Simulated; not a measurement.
# Ru2PrGe2, PBE: a self-consistent calculation at fixed positions

Program: an electronic-structure code (development build), plane waves with its own PAW datasets. The cell is strained, with displaced atoms. It was generated, and needn't be a real material.

## Input

Lengths are in Å, energies in eV and positions fractional. Keys for the starting density, mixing and convergence are left out.

```yaml
crystal:
  lattice:
    - [0.037737, 4.321756, 0.045985]
    - [4.310405, 0.037737, -0.063909]
    - [2.249194, 2.125692, -5.326683]
  atoms:
    - { symbol: Ru, position: [0.779702, 0.259291, 0.475165] }
    - { symbol: Ru, position: [0.229902, 0.742176, 0.528538] }
    - { symbol: Pr, position: [0.998852, 0.970053, 0.010347] }
    - { symbol: Ge, position: [0.360154, 0.335677, 0.268173] }
    - { symbol: Ge, position: [0.644293, 0.632326, 0.759887] }
kpoints:
  mp_grid: { grid: [5, 5, 4], shift: [0.5, 0.5, 0.5] }
magnetization:
  spin_polarized: false
scf:
  occupations: { method: fermi_dirac, width: 0.0612 }
  lower_state_search: "off"
hamiltonian:
  pseudopotentials: { kind: paw }
  xc: pbe
basis:
  ecutwfc: 420
```

## Result

- Free energy: -27283.7542 eV per cell, -5456.7508 eV per atom (its zero depends on the PAW datasets)
- Energy extrapolated to zero smearing: -27283.6526 eV per cell
- Valence electrons: 73
- k-points at the start of the run: 50
- Spin: not polarised

Electrons near each atom are the smooth valence density's integral over a sphere (radii in Å: Ru 1.40, Pr 1.40, Ge 1.40). The spheres may overlap, only waves up to 11 Å⁻¹ are summed, and the values aren't ionic charges.

| Atom | Electrons |
|---|---|
| Ru 1 | 15.16 |
| Ru 2 | 15.15 |
| Pr 3 | 10.31 |
| Ge 4 | 13.36 |
| Ge 5 | 13.22 |

Long-wave Fourier components of the smooth valence density, as its integral over the cell times exp(-iG·r), in electrons:

| h k l | d, Å | Re | Im |
|---|---|---|---|
| 0 0 1 | 5.315 | -17.8 | -0.26 |
| 0 1 1 | 4.034 | -12.6 | 0.80 |
| 1 0 0 | 4.032 | -2.37 | 0.14 |
| 1 0 1 | 3.973 | -8.81 | 1.26 |
| 0 1 0 | 3.953 | -6.88 | 0.14 |
| 1 1 1 | 3.079 | 5.06 | 1.66 |
| 1 -1 0 | 3.024 | 5.44 | -2.76 |
| 0 1 2 | 2.777 | 21.7 | -0.74 |
| 1 0 -1 | 2.769 | 13.8 | 1.55 |
| 1 0 2 | 2.712 | 13.5 | -2.71 |
| 0 1 -1 | 2.698 | 22.9 | 3.98 |
| 1 1 2 | 2.671 | 25.2 | -1.02 |
| 1 -1 -1 | 2.669 | 21.3 | -0.76 |
| 0 0 2 | 2.658 | 2.76 | 2.21 |

This state isn't known to be the ground state.
